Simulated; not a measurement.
# BYbRh3, PBE: a self-consistent calculation at fixed positions

Program: an electronic-structure code (development build), plane waves with its own PAW datasets. The cell is strained, with displaced atoms. It was generated, and needn't be a real material.

## Input

Lengths are in Å, energies in eV and positions fractional. Keys for the starting density, mixing and convergence are left out.

```yaml
crystal:
  lattice:
    - [4.098445, -0.096396, -0.01064]
    - [-0.096396, 4.185775, -0.093711]
    - [-0.01064, -0.093711, 4.079421]
  atoms:
    - { symbol: B, position: [0.471745, 0.507775, 0.470153] }
    - { symbol: Yb, position: [0.038145, 0.042499, 0.989702] }
    - { symbol: Rh, position: [0.01099, 0.475423, 0.474563] }
    - { symbol: Rh, position: [0.529868, 0.947466, 0.50151] }
    - { symbol: Rh, position: [0.464364, 0.511401, 0.952132] }
kpoints:
  mp_grid: { grid: [5, 4, 5], shift: [0.0, 0.0, 0.0] }
magnetization:
  spin_polarized: false
scf:
  occupations: { method: fermi_dirac }
  lower_state_search: "off"
hamiltonian:
  pseudopotentials: { kind: paw }
  xc: pbe
basis:
  ecutwfc: 420
```

## Result

- Free energy: -33161.0836 eV per cell, -6632.2167 eV per atom (its zero depends on the PAW datasets)
- Energy extrapolated to zero smearing: -33160.9284 eV per cell
- Valence electrons: 78
- k-points at the start of the run: 51
- Spin: not polarised

Electrons near each atom are the smooth valence density's integral over a sphere (radii in Å: B 1.15, Yb 1.40, Rh 1.40). The spheres may overlap, only waves up to 11 Å⁻¹ are summed, and the values aren't ionic charges.

| Atom | Electrons |
|---|---|
| B 1 | 3.94 |
| Yb 2 | 22.31 |
| Rh 3 | 16.67 |
| Rh 4 | 16.63 |
| Rh 5 | 16.69 |

Long-wave Fourier components of the smooth valence density, as the integral over the cell of the density times exp(-iG·r), in electrons:

| h k l | d, Å | Re | Im |
|---|---|---|---|
| 0 1 0 | 4.179 | 2.82 | -1.77 |
| 1 0 0 | 4.095 | 4.07 | -6.31 |
| 0 0 1 | 4.076 | 3.63 | 2.81 |
| 1 -1 0 | 2.996 | 8.24 | 11.6 |
| 0 1 -1 | 2.987 | 7.45 | -5.43 |
| 1 0 -1 | 2.899 | 6.35 | -3.46 |
| 1 0 1 | 2.879 | 7.83 | -10.5 |
| 1 1 0 | 2.859 | 4.90 | -8.36 |
| 0 1 1 | 2.854 | 6.85 | -5.49 |
| 1 -1 1 | 2.446 | 36.8 | 0.81 |
| 1 -1 -1 | 2.383 | 36.7 | -8.00 |
| 1 1 -1 | 2.381 | 36.0 | -8.06 |
| 1 1 1 | 2.302 | 34.6 | 0.63 |
| 0 2 0 | 2.090 | 30.6 | -0.80 |

This state isn't known to be the ground state.
